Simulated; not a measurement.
# PdF5Cu, PBE: a self-consistent calculation at fixed positions

Program: an electronic-structure code (development build), plane waves with its own PAW datasets. The cell is a known structure type with other elements put in, at an estimated volume. It was generated, and needn't be a real material.

## Input

Lengths are in Å, energies in eV and positions fractional. Keys for the starting density, mixing and convergence are left out.

```yaml
crystal:
  lattice:
    - [5.488662, 0.0, 0.0]
    - [0.031875, 4.936326, 0.0]
    - [-0.560367, -1.107706, 3.459305]
  atoms:
    - { symbol: Pd, position: [0.0, 0.0, 0.0], spin: 1, spin_axis: [0.84489, -0.46265, 0.26855] }
    - { symbol: F, position: [0.1389, 0.2717, 0.8031] }
    - { symbol: F, position: [0.8611, 0.7283, 0.1969] }
    - { symbol: F, position: [0.5, 0.5, 0.5] }
    - { symbol: F, position: [0.686, 0.1416, 0.8871] }
    - { symbol: F, position: [0.314, 0.8584, 0.1129] }
    - { symbol: Cu, position: [0.5, 0.5, 0.0], spin: 1, spin_axis: [0.80707, 0.44551, -0.3875] }
kpoints:
  mp_grid: { grid: [4, 4, 5], shift: [0.5, 0.0, 0.0] }
magnetization:
  noncollinear: true
  spin_orbit: false
scf:
  occupations: { method: fermi_dirac, width: 0.0343 }
hamiltonian:
  pseudopotentials: { kind: paw }
  xc: pbe
basis:
  ecutwfc: 420
```

## Result

- Free energy: -17634.9228 eV per cell, -2519.2747 eV per atom (its zero depends on the PAW datasets)
- Energy extrapolated to zero smearing: -17634.9138 eV per cell
- Valence electrons: 72
- k-points at the start of the run: 40
- Spin: spinor wavefunctions
- Total spin moment of the cell: about (1.2, 0.2, -0.2) μB

Electrons near each atom are the smooth valence density's integral over a sphere (radii in Å: Pd 1.40, F 0.96, Cu 1.40). The spheres may overlap, only waves up to 11 Å⁻¹ are summed, and the values aren't ionic charges. The spin moments are the program's own, under a smooth weight round each atom that overlaps its neighbours', so an atom can show some of a neighbour's spin and they needn't add up to the total.

| Atom | Electrons | Spin moment (x, y, z), μB |
|---|---|---|
| Pd 1 | 17.74 | 0.41, 0.07, -0.08 |
| F 2 | 6.67 | 0.10, 0.02, -0.02 |
| F 3 | 6.67 | 0.10, 0.02, -0.02 |
| F 4 | 6.74 | 0.05, 0.01, -0.01 |
| F 5 | 6.71 | 0.12, 0.02, -0.02 |
| F 6 | 6.71 | 0.12, 0.02, -0.02 |
| Cu 7 | 18.95 | 0.37, 0.06, -0.07 |

Long-wave Fourier components of the smooth valence density, as its integral over the cell times exp(-iG·r), in electrons:

| h k l | d, Å | Re | Im |
|---|---|---|---|
| 1 0 0 | 5.420 | -5.03 | 0.00 |
| 0 1 0 | 4.701 | -2.06 | 0.00 |
| 1 -1 0 | 3.628 | 30.8 | 0.00 |
| 1 1 0 | 3.480 | 29.2 | 0.00 |
| 0 0 1 | 3.459 | 34.4 | 0.00 |
| 0 1 -1 | 3.309 | -8.43 | 0.00 |
| 1 0 -1 | 3.150 | 0.46 | 0.00 |
| 1 1 -1 | 2.991 | 21.8 | 0.00 |
| 1 0 1 | 2.727 | 2.39 | 0.00 |
| 2 0 0 | 2.710 | 20.5 | 0.00 |
| 1 -1 1 | 2.683 | 4.85 | 0.00 |
| 0 1 1 | 2.452 | 19.1 | 0.00 |
| 2 -1 0 | 2.392 | 2.39 | 0.00 |
| 1 -1 -1 | 2.356 | 20.5 | 0.00 |

This state isn't known to be the ground state.
